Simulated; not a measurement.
# Ge2Hf2O8, PBE: a self-consistent calculation at fixed positions

Program: an electronic-structure code (development build), plane waves with its own PAW datasets. The cell is a slab in vacuum. It was generated, and needn't be a real material.

## Input

Lengths are in Å, energies in eV and positions fractional. Keys for the starting density, mixing and convergence are left out.

```yaml
crystal:
  lattice:
    - [4.860446, 0.0, 0.0]
    - [2.567039, 5.827492, 0.0]
    - [0.0, 0.0, 20.51945429]
  atoms:
    - { symbol: Ge, position: [0.868122, 0.199457, 0.52461664] }
    - { symbol: Ge, position: [0.202969, 0.616141, 0.4674518] }
    - { symbol: Hf, position: [0.48884, 0.03404, 0.41424104] }
    - { symbol: Hf, position: [0.649406, 0.745808, 0.58575896] }
    - { symbol: O, position: [0.1663, 0.109986, 0.58050272] }
    - { symbol: O, position: [0.052053, 0.544838, 0.54598099] }
    - { symbol: O, position: [0.730367, 0.99226, 0.50486419] }
    - { symbol: O, position: [0.454361, 0.406819, 0.42289117] }
    - { symbol: O, position: [0.858355, 0.710533, 0.41539262] }
    - { symbol: O, position: [0.043501, 0.238397, 0.44533377] }
    - { symbol: O, position: [0.339612, 0.801064, 0.49234814] }
    - { symbol: O, position: [0.572413, 0.410757, 0.5633702] }
kpoints:
  mp_grid: { grid: [4, 3, 1], shift: [0.5, 0.5, 0.0] }
magnetization:
  spin_polarized: false
scf:
  occupations: { method: fermi_dirac }
  lower_state_search: "off"
hamiltonian:
  pseudopotentials: { kind: paw }
  xc: pbe
efield:
  axis: 3
  dipole_correction: true
basis:
  ecutwfc: 420
```

## Result

- Free energy: -44570.1683 eV per cell, -3714.1807 eV per atom (its zero depends on the PAW datasets)
- Energy extrapolated to zero smearing: -44570.1603 eV per cell
- Valence electrons: 128
- k-points at the start of the run: 6
- Spin: not polarised

Electrons near each atom are the smooth valence density's integral over a sphere (radii in Å: Ge 1.40, Hf 1.40, O 0.95). The spheres may overlap, only waves up to 11 Å⁻¹ are summed, and the values aren't ionic charges.

| Atom | Electrons |
|---|---|
| Ge 1 | 14.78 |
| Ge 2 | 14.99 |
| Hf 3 | 23.80 |
| Hf 4 | 23.65 |
| O 5 | 5.63 |
| O 6 | 5.65 |
| O 7 | 5.77 |
| O 8 | 5.75 |
| O 9 | 5.64 |
| O 10 | 5.63 |
| O 11 | 5.80 |
| O 12 | 5.69 |

Long-wave Fourier components of the smooth valence density, as its integral over the cell times exp(-iG·r), in electrons:

| h k l | d, Å | Re | Im |
|---|---|---|---|
| 0 0 1 | 20.520 | -116 | -1.72 |
| 0 0 2 | 10.260 | 83.5 | 2.80 |
| 0 0 3 | 6.840 | -40.8 | -2.85 |
| 0 1 0 | 5.827 | 11.8 | 11.3 |
| 0 1 1 | 5.606 | -17.7 | -16.6 |
| 0 1 -1 | 5.606 | -1.62 | -2.07 |
| 0 0 4 | 5.130 | 0.20 | 1.86 |
| 0 1 2 | 5.067 | 17.2 | 16.3 |
| 0 1 -2 | 5.067 | -8.75 | -7.87 |
| 1 1 0 | 4.523 | -22.1 | -3.73 |
| 1 0 0 | 4.448 | -19.1 | 10.7 |
| 0 1 3 | 4.436 | -10.4 | -10.7 |
| 0 1 -3 | 4.436 | 15.1 | 14.9 |
| 1 1 1 | 4.417 | 30.1 | 6.70 |

This state isn't known to be the ground state.
